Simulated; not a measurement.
# Cd2In4Se8S, PBE: a self-consistent calculation at fixed positions

Program: an electronic-structure code (development build), plane waves with its own PAW datasets. The cell is a crystal's, with a point defect. It was generated, and needn't be a real material.

## Input

Lengths are in Å, energies in eV and positions fractional. Keys for the starting density, mixing and convergence are left out.

```yaml
crystal:
  lattice:
    - [0.016941, 5.824974, 5.850538]
    - [5.850973, -0.023532, 5.891011]
    - [5.823736, 5.838209, 0.003706]
  atoms:
    - { symbol: Cd, position: [0.018948, 0.994861, 0.999098] }
    - { symbol: Cd, position: [0.202355, 0.306046, 0.236731] }
    - { symbol: In, position: [0.625134, 0.610948, 0.678512] }
    - { symbol: In, position: [0.11868, 0.666683, 0.601648] }
    - { symbol: In, position: [0.638982, 0.631158, 0.105205] }
    - { symbol: In, position: [0.576217, 0.134513, 0.655661] }
    - { symbol: Se, position: [0.423738, 0.363437, 0.377398] }
    - { symbol: Se, position: [0.394037, 0.8918, 0.844035] }
    - { symbol: Se, position: [0.346216, 0.404717, 0.8292] }
    - { symbol: Se, position: [0.836576, 0.389085, 0.875505] }
    - { symbol: Se, position: [0.815677, 0.398807, 0.36465] }
    - { symbol: Se, position: [0.813086, 0.876766, 0.890315] }
    - { symbol: Se, position: [0.423515, 0.8292, 0.361332] }
    - { symbol: Se, position: [0.853111, 0.880163, 0.418845] }
    - { symbol: S, position: [0.212794, 0.662255, 0.144681] }
kpoints:
  mp_grid: { grid: [3, 3, 3], shift: [0.0, 0.5, 0.5] }
magnetization:
  spin_polarized: false
scf:
  occupations: { method: fermi_dirac }
  lower_state_search: "off"
hamiltonian:
  pseudopotentials: { kind: paw }
  xc: pbe
basis:
  ecutwfc: 420
```

## Result

- Free energy: -83557.6291 eV per cell, -5570.5086 eV per atom (its zero depends on the PAW datasets)
- Energy extrapolated to zero smearing: -83557.5653 eV per cell
- Valence electrons: 226
- k-points at the start of the run: 14
- Spin: not polarised

Electrons near each atom are the smooth valence density's integral over a sphere (radii in Å: Cd 1.40, In 1.40, Se 1.40, S 1.32). The spheres may overlap, only waves up to 11 Å⁻¹ are summed, and the values aren't ionic charges.

| Atom | Electrons |
|---|---|
| Cd 1 | 18.76 |
| Cd 2 | 18.61 |
| In 3 | 11.41 |
| In 4 | 11.30 |
| In 5 | 11.51 |
| In 6 | 11.53 |
| Se 7 | 14.98 |
| Se 8 | 15.16 |
| Se 9 | 15.03 |
| Se 10 | 15.09 |
| Se 11 | 15.02 |
| Se 12 | 15.05 |
| Se 13 | 14.92 |
| Se 14 | 14.94 |
| S 15 | 5.27 |

Long-wave Fourier components of the smooth valence density, as its integral over the cell times exp(-iG·r), in electrons:

| h k l | d, Å | Re | Im |
|---|---|---|---|
| 0 1 0 | 6.787 | -10.5 | 9.73 |
| 1 1 1 | 6.750 | -3.81 | -15.0 |
| 0 0 1 | 6.745 | 5.75 | 2.32 |
| 1 0 0 | 6.724 | -10.3 | 6.33 |
| 1 1 0 | 5.869 | 1.18 | 1.83 |
| 1 0 1 | 5.843 | 5.09 | -10.8 |
| 0 1 1 | 5.829 | 1.81 | 11.4 |
| 0 1 -1 | 4.154 | 26.0 | -8.43 |
| 1 2 1 | 4.151 | 29.7 | -12.0 |
| 1 -1 0 | 4.130 | 27.1 | 4.79 |
| 2 1 1 | 4.128 | 35.5 | 3.29 |
| 1 1 2 | 4.123 | 37.8 | 10.8 |
| 1 0 -1 | 4.120 | 32.4 | 7.19 |
| 1 2 0 | 3.549 | 17.1 | 22.2 |

This state isn't known to be the ground state.
